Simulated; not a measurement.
# Bi4Se4Cu4Cl4, r2SCAN: a self-consistent calculation at fixed positions

Program: an electronic-structure code (development build), plane waves with its own PAW datasets. The cell is a known structure type with other elements put in, at an estimated volume. It was generated, and needn't be a real material.

## Input

Lengths are in Å, energies in eV and positions fractional. Keys for the starting density, mixing and convergence are left out.

```yaml
crystal:
  lattice:
    - [7.073661, 0.0, 0.0]
    - [0.0, 12.993538, 0.0]
    - [0.0, 0.0, 4.331756]
  atoms:
    - { symbol: Bi, position: [0.10824, 0.2606, 0.0] }
    - { symbol: Bi, position: [0.89176, 0.7394, 0.0] }
    - { symbol: Bi, position: [0.60824, 0.2394, 0.0] }
    - { symbol: Bi, position: [0.39176, 0.7606, 0.0] }
    - { symbol: Se, position: [0.3394, 0.1118, 0.0] }
    - { symbol: Se, position: [0.6606, 0.8882, 0.0] }
    - { symbol: Se, position: [0.8394, 0.3882, 0.0] }
    - { symbol: Se, position: [0.1606, 0.6118, 0.0] }
    - { symbol: Cu, position: [0.2445, 0.0461, 0.5] }
    - { symbol: Cu, position: [0.7555, 0.9539, 0.5] }
    - { symbol: Cu, position: [0.7445, 0.4539, 0.5] }
    - { symbol: Cu, position: [0.2555, 0.5461, 0.5] }
    - { symbol: Cl, position: [0.3545, 0.3767, 0.5] }
    - { symbol: Cl, position: [0.6455, 0.6233, 0.5] }
    - { symbol: Cl, position: [0.8545, 0.1233, 0.5] }
    - { symbol: Cl, position: [0.1455, 0.8767, 0.5] }
kpoints:
  mp_grid: { grid: [3, 2, 4], shift: [0.5, 0.0, 0.0] }
magnetization:
  spin_polarized: false
scf:
  occupations: { method: fermi_dirac }
  lower_state_search: "off"
hamiltonian:
  pseudopotentials: { kind: paw }
  xc: r2scan
basis:
  ecutwfc: 500
```

## Result

- Free energy: -102414.5834 eV per cell, -6400.9115 eV per atom (its zero depends on the PAW datasets)
- Energy extrapolated to zero smearing: -102414.4491 eV per cell
- Valence electrons: 228
- k-points at the start of the run: 12
- Spin: not polarised

Electrons near each atom are the smooth valence density's integral over a sphere (radii in Å: Bi 1.40, Se 1.40, Cu 1.40, Cl 1.28). The spheres may overlap, only waves up to 11 Å⁻¹ are summed, and the values aren't ionic charges.

| Atom | Electrons |
|---|---|
| Bi 1 | 12.83 |
| Bi 2 | 12.83 |
| Bi 3 | 12.83 |
| Bi 4 | 12.83 |
| Se 5 | 15.32 |
| Se 6 | 15.32 |
| Se 7 | 15.32 |
| Se 8 | 15.32 |
| Cu 9 | 18.40 |
| Cu 10 | 18.40 |
| Cu 11 | 18.40 |
| Cu 12 | 18.40 |
| Cl 13 | 6.20 |
| Cl 14 | 6.20 |
| Cl 15 | 6.20 |
| Cl 16 | 6.20 |

Long-wave Fourier components of the smooth valence density, as its integral over the cell times exp(-iG·r), in electrons:

| h k l | d, Å | Re | Im |
|---|---|---|---|
| 0 2 0 | 6.497 | 19.4 | 0.00 |
| 1 1 0 | 6.213 | -13.4 | 0.00 |
| 1 -1 0 | 6.213 | -13.4 | 0.00 |
| 1 2 0 | 4.785 | -61.5 | 0.00 |
| 1 -2 0 | 4.785 | 61.5 | 0.00 |
| 0 0 1 | 4.332 | 8.71 | 0.00 |
| 1 3 0 | 3.694 | 13.2 | 0.00 |
| 1 -3 0 | 3.694 | 13.2 | 0.00 |
| 0 2 1 | 3.604 | -81.6 | 0.00 |
| 0 2 -1 | 3.604 | -81.6 | 0.00 |
| 1 1 1 | 3.553 | -30.9 | 0.00 |
| 1 1 -1 | 3.553 | -30.9 | 0.00 |
| 1 -1 1 | 3.553 | -30.9 | 0.00 |
| 1 -1 -1 | 3.553 | -30.9 | 0.00 |

This state isn't known to be the ground state.
